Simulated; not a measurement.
# S4Tl3Ta, HSE06: a self-consistent calculation at fixed positions

Program: an electronic-structure code (development build), plane waves with its own PAW datasets. The cell is a crystal's, with a point defect. It was generated, and needn't be a real material. It carries a charge of +1 e.

## Input

Lengths are in Å, energies in eV and positions fractional. Keys for the starting density, mixing and convergence are left out.

```yaml
crystal:
  lattice:
    - [-3.911232, 3.903914, 3.897152]
    - [3.924003, -3.919726, 3.925736]
    - [3.910068, 3.918562, -3.912965]
  atoms:
    - { symbol: S, position: [0.328884, 0.353382, 0.360684] }
    - { symbol: S, position: [0.652757, 0.000644, 0.00954] }
    - { symbol: S, position: [0.00459, 0.002677, 0.645226] }
    - { symbol: Tl, position: [0.001856, 0.642195, 0.005201] }
    - { symbol: Tl, position: [0.006454, 0.511824, 0.507311] }
    - { symbol: S, position: [0.501, 0.986778, 0.499265] }
    - { symbol: Tl, position: [0.514921, 0.505567, 0.003647] }
    - { symbol: Ta, position: [0.995366, 0.007346, 0.98618] }
kpoints:
  mp_grid: { grid: [2, 2, 2], shift: [0, 0, 0] }
magnetization:
  spin_polarized: false
scf:
  occupations: { method: fermi_dirac }
hamiltonian:
  pseudopotentials: { kind: paw }
  xc: hse06
total_charge: 1
basis:
  ecutwfc: 420
```

## Result

The hybrid ran on the mesh above. Its free energy and density were then corrected to a 3×3×3 mesh, by adding the change that a PBE run showed between the two meshes.

- Free energy: -47889.8015 eV per cell, -5986.2252 eV per atom (its zero depends on the PAW datasets)
- Valence electrons: 75
- k-points at the start of the run: 8
- Spin: not polarised

Electrons near each atom are the smooth valence density's integral over a sphere (radii in Å: S 1.32, Tl 1.40, Ta 1.40). The spheres may overlap, only waves up to 11 Å⁻¹ are summed, and the values aren't ionic charges.

| Atom | Electrons |
|---|---|
| S 1 | 5.14 |
| S 2 | 5.17 |
| S 3 | 5.20 |
| Tl 4 | 11.23 |
| Tl 5 | 11.10 |
| S 6 | 4.78 |
| Tl 7 | 11.10 |
| Ta 8 | 11.12 |

Long-wave Fourier components of the smooth valence density, as the integral over the cell of the density times exp(-iG·r), in electrons:

| h k l | d, Å | Re | Im |
|---|---|---|---|
| 0 1 0 | 5.545 | -5.66 | 5.21 |
| 0 1 -1 | 5.543 | 5.16 | 2.74 |
| 1 -1 0 | 5.536 | 5.55 | -3.21 |
| 0 0 1 | 5.535 | 14.5 | 0.55 |
| 1 0 -1 | 5.527 | 3.07 | 1.26 |
| 1 0 0 | 5.520 | 15.5 | 0.34 |
| 1 -1 -1 | 3.917 | 16.6 | -4.42 |
| 1 1 -1 | 3.911 | 17.3 | 1.30 |
| 1 -1 1 | 3.911 | 17.6 | -3.34 |
| 1 -2 0 | 3.203 | 1.63 | 14.0 |
| 0 2 -1 | 3.202 | 2.05 | -13.0 |
| 1 -2 1 | 3.201 | -6.84 | 13.3 |
| 0 1 1 | 3.198 | 0.16 | 10.4 |
| 0 1 -2 | 3.197 | -9.98 | 9.16 |

This state isn't known to be the ground state.
